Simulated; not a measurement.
# B4Ir4Ca2, r2SCAN: a self-consistent calculation at fixed positions

Program: an electronic-structure code (development build), plane waves with its own PAW datasets. The cell is strained, with displaced atoms. It was generated, and needn't be a real material.

## Input

Lengths are in Å, energies in eV and positions fractional. Keys for the starting density, mixing and convergence are left out.

```yaml
crystal:
  lattice:
    - [-0.111929, 4.540425, 2.942204]
    - [-0.061314, -4.434036, 2.774628]
    - [5.366852, -0.082521, -3.016523]
  atoms:
    - { symbol: B, position: [0.330919, 0.695084, 0.010473] }
    - { symbol: B, position: [0.669548, 0.320183, 0.008929] }
    - { symbol: B, position: [0.43186, 0.573415, 0.509492] }
    - { symbol: B, position: [0.079011, 0.953349, 0.517503] }
    - { symbol: Ir, position: [0.388983, 0.39856, 0.750734] }
    - { symbol: Ir, position: [0.632216, 0.627776, 0.260628] }
    - { symbol: Ir, position: [0.387024, 0.852595, 0.765643] }
    - { symbol: Ir, position: [0.127618, 0.616809, 0.255018] }
    - { symbol: Ca, position: [0.018868, 0.002657, 0.021017] }
    - { symbol: Ca, position: [0.746594, 0.252946, 0.495784] }
kpoints:
  mp_grid: { grid: [4, 4, 4], shift: [0.0, 0.5, 0.5] }
magnetization:
  spin_polarized: false
scf:
  occupations: { method: fermi_dirac }
  lower_state_search: "off"
hamiltonian:
  pseudopotentials: { kind: paw }
  xc: r2scan
basis:
  ecutwfc: 500
```

## Result

- Free energy: -52070.2027 eV per cell, -5207.0203 eV per atom (its zero depends on the PAW datasets)
- Energy extrapolated to zero smearing: -52070.1750 eV per cell
- Valence electrons: 100
- k-points at the start of the run: 32
- Spin: not polarised

Electrons near each atom are the smooth valence density's integral over a sphere (radii in Å: B 1.15, Ir 1.40, Ca 1.40). The spheres may overlap, only waves up to 11 Å⁻¹ are summed, and the values aren't ionic charges.

| Atom | Electrons |
|---|---|
| B 1 | 3.45 |
| B 2 | 3.44 |
| B 3 | 3.61 |
| B 4 | 3.30 |
| Ir 5 | 16.93 |
| Ir 6 | 16.67 |
| Ir 7 | 16.90 |
| Ir 8 | 16.60 |
| Ca 9 | 8.58 |
| Ca 10 | 8.57 |

Long-wave Fourier components of the smooth valence density, as the integral over the cell of the density times exp(-iG·r), in electrons:

| h k l | d, Å | Re | Im |
|---|---|---|---|
| 0 0 1 | 5.273 | 0.01 | -1.18 |
| 1 0 -1 | 4.540 | -12.9 | 13.7 |
| 1 -1 0 | 4.485 | 0.45 | 3.16 |
| 0 1 -1 | 4.394 | -7.95 | -9.57 |
| 1 0 0 | 4.348 | -14.7 | -12.1 |
| 0 1 0 | 4.250 | -15.6 | 14.8 |
| 1 -1 -1 | 3.432 | 9.12 | -0.31 |
| 1 -1 1 | 3.400 | 3.79 | -0.38 |
| 1 0 -2 | 2.935 | 18.2 | 19.5 |
| 0 1 -2 | 2.885 | 22.4 | -17.9 |
| 1 1 -1 | 2.853 | -0.10 | -4.12 |
| 1 0 1 | 2.782 | 15.9 | -20.5 |
| 0 1 1 | 2.764 | 16.2 | 15.1 |
| 0 0 2 | 2.636 | -20.0 | 1.75 |

This state isn't known to be the ground state.
